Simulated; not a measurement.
# SrCoO2, r2SCANh: a self-consistent calculation at fixed positions

Program: an electronic-structure code (development build), plane waves with its own PAW datasets. The cell is a known structure type with other elements put in, then strained and with its atoms displaced. It was generated, and needn't be a real material.

## Input

Lengths are in Å, energies in eV and positions fractional. Keys for the starting density, mixing and convergence are left out.

```yaml
crystal:
  lattice:
    - [3.946556, 0.087189, -0.10141]
    - [0.087189, 4.122323, 0.019228]
    - [-0.088292, 0.01674, 3.324959]
  atoms:
    - { symbol: Sr, position: [0.532649, 0.512662, 0.468014] }
    - { symbol: Co, position: [0.977283, 0.058569, 0.998979], spin: 3.0 }
    - { symbol: O, position: [0.525157, 0.03788, 0.997254] }
    - { symbol: O, position: [0.985249, 0.453816, 0.947696] }
kpoints:
  mp_grid: { grid: [3, 3, 3], shift: [0, 0, 0] }
magnetization:
  spin_polarized: true
scf:
  occupations: { method: fermi_dirac, width: 0.0385 }
hamiltonian:
  pseudopotentials: { kind: paw }
  xc: r2scanh
basis:
  ecutwfc: 500
```

## Result

The hybrid ran on the mesh above. Its free energy and density were then corrected to a 5×5×5 mesh, by adding the change that an r2SCAN run showed between the two meshes.

- Free energy: -9824.3275 eV per cell, -2456.0819 eV per atom (its zero depends on the PAW datasets)
- Valence electrons: 39
- k-points at the start of the run: 14
- Spin: collinear
- Total spin moment of the cell: about 2.8 μB

Electrons near each atom are the smooth valence density's integral over a sphere (radii in Å: Sr 1.40, Co 1.39, O 0.95). The spheres may overlap, only waves up to 11 Å⁻¹ are summed, and the values aren't ionic charges. The spin moments are the program's own, from other spheres that don't overlap.

| Atom | Electrons | Spin moment, μB |
|---|---|---|
| Sr 1 | 8.15 | 0.00 |
| Co 2 | 17.60 | 2.23 |
| O 3 | 5.75 | 0.16 |
| O 4 | 5.87 | 0.20 |

Long-wave Fourier components of the smooth valence density, as its integral over the cell times exp(-iG·r), in electrons:

| h k l | d, Å | Re | Im |
|---|---|---|---|
| 0 1 0 | 4.119 | 6.94 | -7.37 |
| 1 0 0 | 3.940 | 7.80 | 4.55 |
| 0 0 1 | 3.321 | 17.3 | 0.69 |
| 1 1 0 | 2.911 | 8.01 | -3.99 |
| 1 -1 0 | 2.787 | 6.07 | 5.89 |
| 1 0 -1 | 2.608 | 14.9 | -0.20 |
| 0 1 1 | 2.600 | 15.2 | -6.88 |
| 0 1 -1 | 2.571 | 14.1 | -6.09 |
| 1 0 1 | 2.476 | 14.3 | 3.83 |
| 1 1 -1 | 2.224 | 0.84 | 0.20 |
| 1 -1 -1 | 2.184 | -0.11 | 7.37 |
| 1 1 1 | 2.157 | 1.47 | -2.94 |
| 1 -1 1 | 2.089 | -0.35 | 3.97 |
| 0 2 0 | 2.060 | 15.3 | -6.73 |

This state isn't known to be the ground state. A hybrid can settle in a wrong state on a partly filled d or f shell, so these values are doubtful.
